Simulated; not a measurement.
# YIr2Si2, LDA +U with spin-orbit coupling: a self-consistent calculation at fixed positions

Program: an electronic-structure code (development build), plane waves with its own PAW datasets. The cell is strained, with displaced atoms. It was generated, and needn't be a real material.

## Input

Lengths are in Å, energies in eV and positions fractional. Keys for the starting density, mixing and convergence are left out.

```yaml
crystal:
  lattice:
    - [-0.045289, 4.016295, 0.102484]
    - [3.9904, -0.045289, -0.057589]
    - [2.042977, 1.860182, -4.822635]
  atoms:
    - { symbol: "Y", position: [0.973725, 0.013385, 0.011168] }
    - { symbol: Ir, position: [0.693263, 0.259083, 0.494232] }
    - { symbol: Ir, position: [0.219805, 0.785466, 0.467553] }
    - { symbol: Si, position: [0.423719, 0.369478, 0.248328] }
    - { symbol: Si, position: [0.636107, 0.62846, 0.743069] }
kpoints:
  mp_grid: { grid: [5, 5, 4], shift: [0.5, 0.0, 0.0] }
magnetization:
  noncollinear: true
  spin_orbit: true
scf:
  occupations: { method: fermi_dirac }
hamiltonian:
  pseudopotentials: { kind: paw_fr }
  xc: lda
  hubbard:
    projectors: all-electron-ortho-atomic
    sites: [{ species: Ir, l: d, u_eff: 3.94 }]
basis:
  ecutwfc: 420
```

## Result

- Free energy: -28349.0839 eV per cell, -5669.8168 eV per atom (its zero depends on the PAW datasets)
- Energy extrapolated to zero smearing: -28349.0566 eV per cell
- Valence electrons: 53
- k-points at the start of the run: 51
- Spin: spinor wavefunctions, with every site's spin moment under 0.01 μB

Electrons near each atom are the smooth valence density's integral over a sphere (radii in Å: Y 1.40, Ir 1.40, Si 1.40). The spheres may overlap, only waves up to 11 Å⁻¹ are summed, and the values aren't ionic charges.

| Atom | Electrons |
|---|---|
| Y 1 | 8.98 |
| Ir 2 | 16.79 |
| Ir 3 | 16.59 |
| Si 4 | 5.27 |
| Si 5 | 4.18 |

Eigenvalues of the Hubbard occupation matrices (spin and orbital together):

- Ir 2 5d: 0.71 0.71 0.81 0.81 0.85 0.85 0.89 0.89 0.90 0.90
- Ir 3 5d: 0.70 0.70 0.81 0.81 0.85 0.85 0.88 0.88 0.89 0.89

Long-wave Fourier components of the smooth valence density, as its integral over the cell times exp(-iG·r), in electrons:

| h k l | d, Å | Re | Im |
|---|---|---|---|
| 0 0 1 | 4.839 | -19.4 | -3.88 |
| 1 0 0 | 3.774 | 1.77 | 1.09 |
| 0 1 1 | 3.725 | 3.96 | -1.08 |
| 0 1 0 | 3.652 | 6.03 | -0.86 |
| 1 0 1 | 3.641 | 4.38 | 0.95 |
| 1 -1 0 | 2.859 | -10.9 | -7.00 |
| 1 1 1 | 2.799 | -11.5 | -4.99 |
| 1 0 -1 | 2.579 | 7.78 | 1.22 |
| 0 1 2 | 2.543 | 3.61 | -1.06 |
| 1 -1 -1 | 2.525 | 19.8 | 6.09 |
| 0 1 -1 | 2.474 | 2.29 | 0.67 |
| 1 0 2 | 2.454 | 5.92 | 0.59 |
| 1 1 0 | 2.439 | 19.4 | 2.40 |
| 0 0 2 | 2.419 | 17.6 | 3.08 |

This state isn't known to be the ground state.
